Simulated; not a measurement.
# BrH3Ba2, HSE06: a self-consistent calculation at fixed positions

Program: an electronic-structure code (development build), plane waves with its own PAW datasets. The cell is strained, with displaced atoms. It was generated, and needn't be a real material.

## Input

Lengths are in Å, energies in eV and positions fractional. Keys for the starting density, mixing and convergence are left out.

```yaml
crystal:
  lattice:
    - [2.101052, 3.647822, 0.00999]
    - [-2.212911, 3.712404, -0.117318]
    - [0.215886, -0.105079, 7.467372]
  atoms:
    - { symbol: Br, position: [0.056458, 0.984389, 0.496589] }
    - { symbol: H, position: [0.349185, 0.341969, 0.112188] }
    - { symbol: H, position: [0.671969, 0.599459, 0.841071] }
    - { symbol: H, position: [0.011338, 0.962833, 0.988928] }
    - { symbol: Ba, position: [0.317906, 0.291421, 0.785005] }
    - { symbol: Ba, position: [0.627367, 0.691003, 0.172304] }
kpoints:
  mp_grid: { grid: [3, 3, 1], shift: [0, 0, 0] }
magnetization:
  spin_polarized: false
scf:
  occupations: { method: fermi_dirac }
hamiltonian:
  pseudopotentials: { kind: paw }
  xc: hse06
basis:
  ecutwfc: 420
```

## Result

The hybrid ran on the mesh above. Its free energy and density were then corrected to a 5×5×3 mesh, by adding the change that a PBE run showed between the two meshes.

- Free energy: -14747.2999 eV per cell, -2457.8833 eV per atom (its zero depends on the PAW datasets)
- Valence electrons: 30
- k-points at the start of the run: 5
- Spin: not polarised

Electrons near each atom are the smooth valence density's integral over a sphere (radii in Å: Br 1.40, H 0.66, Ba 1.40). The spheres may overlap, only waves up to 11 Å⁻¹ are summed, and the values aren't ionic charges.

| Atom | Electrons |
|---|---|
| Br 1 | 6.18 |
| H 2 | 0.69 |
| H 3 | 0.69 |
| H 4 | 0.62 |
| Ba 5 | 7.42 |
| Ba 6 | 7.40 |

Long-wave Fourier components of the smooth valence density, as the integral over the cell of the density times exp(-iG·r), in electrons:

| h k l | d, Å | Re | Im |
|---|---|---|---|
| 0 0 1 | 7.456 | 1.88 | 0.91 |
| 0 1 0 | 3.765 | 0.65 | 0.20 |
| 0 0 2 | 3.728 | -2.37 | -1.72 |
| 1 1 0 | 3.678 | -1.36 | -2.22 |
| 1 0 0 | 3.671 | -1.61 | -2.31 |
| 0 1 -1 | 3.451 | -11.2 | 0.55 |
| 1 0 1 | 3.341 | 0.38 | 2.43 |
| 1 1 -1 | 3.335 | 0.26 | 1.50 |
| 0 1 1 | 3.277 | 1.97 | 0.46 |
| 1 1 1 | 3.263 | -8.51 | -1.39 |
| 1 0 -1 | 3.248 | -9.35 | 0.73 |
| 0 1 -2 | 2.739 | 2.34 | 0.52 |
| 1 0 2 | 2.663 | 6.42 | 1.28 |
| 1 1 -2 | 2.655 | 6.71 | -0.63 |

This state isn't known to be the ground state.
